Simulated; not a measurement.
# Be9O8, r2SCAN: a self-consistent calculation at fixed positions

Program: an electronic-structure code (development build), plane waves with its own PAW datasets. The cell is a slab in vacuum. It was generated, and needn't be a real material.

## Input

Lengths are in Å, energies in eV and positions fractional. Keys for the starting density, mixing and convergence are left out.

```yaml
crystal:
  lattice:
    - [8.04199413, 0.0, 0.0]
    - [-4.02099706, 6.96457121, 0.0]
    - [0.0, 0.0, 12.0]
  atoms:
    - { symbol: Be, position: [0.0, 0.0, 0.5], spin: 0.3333 }
    - { symbol: Be, position: [0.0, 0.333333333, 0.5] }
    - { symbol: Be, position: [0.0, 0.666666667, 0.5] }
    - { symbol: Be, position: [0.333333333, 0.0, 0.5] }
    - { symbol: Be, position: [0.333333333, 0.333333333, 0.5] }
    - { symbol: Be, position: [0.333333333, 0.666666667, 0.5] }
    - { symbol: Be, position: [0.666666667, 0.0, 0.5], spin: 0.3333 }
    - { symbol: Be, position: [0.666666667, 0.333333333, 0.5] }
    - { symbol: Be, position: [0.666666667, 0.666666667, 0.5], spin: 0.3333 }
    - { symbol: O, position: [0.111111111, 0.222222222, 0.5] }
    - { symbol: O, position: [0.111111111, 0.555555556, 0.5] }
    - { symbol: O, position: [0.111111111, 0.888888889, 0.5] }
    - { symbol: O, position: [0.444444444, 0.222222222, 0.5] }
    - { symbol: O, position: [0.444444444, 0.555555556, 0.5] }
    - { symbol: O, position: [0.444444444, 0.888888889, 0.5] }
    - { symbol: O, position: [0.777777778, 0.222222222, 0.5] }
    - { symbol: O, position: [0.777777778, 0.555555556, 0.5] }
kpoints:
  mp_grid: { grid: [3, 3, 1], shift: [0.0, 0.0, 0.0] }
magnetization:
  spin_polarized: true
scf:
  occupations: { method: fermi_dirac }
hamiltonian:
  pseudopotentials: { kind: paw }
  xc: r2scan
basis:
  ecutwfc: 500
total_charge: 1
```

## Result

- Free energy: -5407.1778 eV per cell, -318.0693 eV per atom (its zero depends on the PAW datasets)
- Energy extrapolated to zero smearing: -5407.1778 eV per cell
- Valence electrons: 65
- k-points at the start of the run: 3
- Spin: collinear
- Total spin moment of the cell: about 1.0 μB

Electrons near each atom are the smooth valence density's integral over a sphere (radii in Å: Be 1.31, O 0.95). The spheres may overlap, only waves up to 11 Å⁻¹ are summed, and the values aren't ionic charges. The spin moments are the program's own, from other spheres that don't overlap.

| Atom | Electrons | Spin moment, μB |
|---|---|---|
| Be 1 | 3.42 | 0.03 |
| Be 2 | 4.62 | 0.00 |
| Be 3 | 4.62 | 0.00 |
| Be 4 | 4.58 | 0.00 |
| Be 5 | 4.58 | 0.00 |
| Be 6 | 4.62 | 0.00 |
| Be 7 | 3.42 | 0.03 |
| Be 8 | 4.58 | 0.00 |
| Be 9 | 3.42 | 0.03 |
| O 10 | 5.94 | 0.02 |
| O 11 | 5.95 | 0.00 |
| O 12 | 5.94 | 0.02 |
| O 13 | 5.95 | 0.00 |
| O 14 | 5.94 | 0.02 |
| O 15 | 5.94 | 0.02 |
| O 16 | 5.94 | 0.02 |
| O 17 | 5.94 | 0.02 |

Long-wave Fourier components of the smooth valence density, as its integral over the cell times exp(-iG·r), in electrons:

| h k l | d, Å | Re | Im |
|---|---|---|---|
| 0 0 1 | 12.000 | -63.0 | 0.00 |
| 0 1 0 | 6.965 | -4.62 | -3.87 |
| 1 0 0 | 6.965 | -1.04 | -5.94 |
| 1 -1 0 | 6.965 | -4.62 | -3.87 |
| 0 1 1 | 6.024 | 4.52 | 3.79 |
| 0 1 -1 | 6.024 | 4.52 | 3.79 |
| 1 0 1 | 6.024 | 1.02 | 5.81 |
| 1 0 -1 | 6.024 | 1.02 | 5.81 |
| 1 -1 1 | 6.024 | 4.52 | 3.79 |
| 1 -1 -1 | 6.024 | 4.52 | 3.79 |
| 0 0 2 | 6.000 | 57.6 | 0.00 |
| 0 1 2 | 4.546 | -4.24 | -3.55 |
| 0 1 -2 | 4.546 | -4.24 | -3.55 |
| 1 0 2 | 4.546 | -0.96 | -5.45 |

This state isn't known to be the ground state.
